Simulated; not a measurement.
# Li2AgGa, HSE06: a self-consistent calculation at fixed positions

Program: an electronic-structure code (development build), plane waves with its own PAW datasets. The cell is a known structure type with other elements put in, at an estimated volume. It was generated, and needn't be a real material.

## Input

Lengths are in Å, energies in eV and positions fractional. Keys for the starting density, mixing and convergence are left out.

```yaml
crystal:
  lattice:
    - [0.0, 3.185612, 3.185612]
    - [3.185612, 0.0, 3.185612]
    - [3.185612, 3.185612, 0.0]
  atoms:
    - { symbol: Li, position: [0.5, 0.5, 0.5] }
    - { symbol: Ag, position: [0.75, 0.75, 0.75] }
    - { symbol: Ga, position: [0.0, 0.0, 0.0] }
    - { symbol: Li, position: [0.25, 0.25, 0.25] }
kpoints:
  mp_grid: { grid: [3, 3, 3], shift: [0, 0, 0] }
magnetization:
  spin_polarized: false
scf:
  occupations: { method: fermi_dirac }
hamiltonian:
  pseudopotentials: { kind: paw }
  xc: hse06
basis:
  ecutwfc: 420
```

## Result

The hybrid ran on the mesh above. Its free energy and density were then corrected to a 5×5×5 mesh, by adding the change that a PBE run showed between the two meshes.

- Free energy: -11787.9008 eV per cell, -2946.9752 eV per atom (its zero depends on the PAW datasets)
- Valence electrons: 38
- k-points at the start of the run: 4
- Spin: not polarised

Electrons near each atom are the smooth valence density's integral over a sphere (radii in Å: Li 1.40, Ag 1.40, Ga 1.40). The spheres may overlap, only waves up to 11 Å⁻¹ are summed, and the values aren't ionic charges.

| Atom | Electrons |
|---|---|
| Li 1 | 2.76 |
| Ag 2 | 18.13 |
| Ga 3 | 11.91 |
| Li 4 | 2.73 |

Long-wave Fourier components of the smooth valence density, as its integral over the cell times exp(-iG·r), in electrons:

| h k l | d, Å | Re | Im |
|---|---|---|---|
| 0 1 0 | 3.678 | 7.96 | 12.3 |
| 1 0 0 | 3.678 | 7.96 | 12.3 |
| 0 0 1 | 3.678 | 7.96 | 12.3 |
| 1 1 1 | 3.678 | 7.96 | -12.3 |
| 0 1 1 | 3.186 | -3.81 | 0.00 |
| 1 0 1 | 3.186 | -3.81 | 0.00 |
| 1 1 0 | 3.186 | -3.81 | 0.00 |
| 1 -1 0 | 2.253 | 20.4 | 0.00 |
| 0 1 -1 | 2.253 | 20.4 | 0.00 |
| 1 0 -1 | 2.253 | 20.4 | 0.00 |
| 1 1 2 | 2.253 | 20.4 | 0.00 |
| 1 2 1 | 2.253 | 20.4 | 0.00 |
| 2 1 1 | 2.253 | 20.4 | 0.00 |
| 0 2 1 | 1.921 | 5.26 | -6.41 |

This state isn't known to be the ground state.
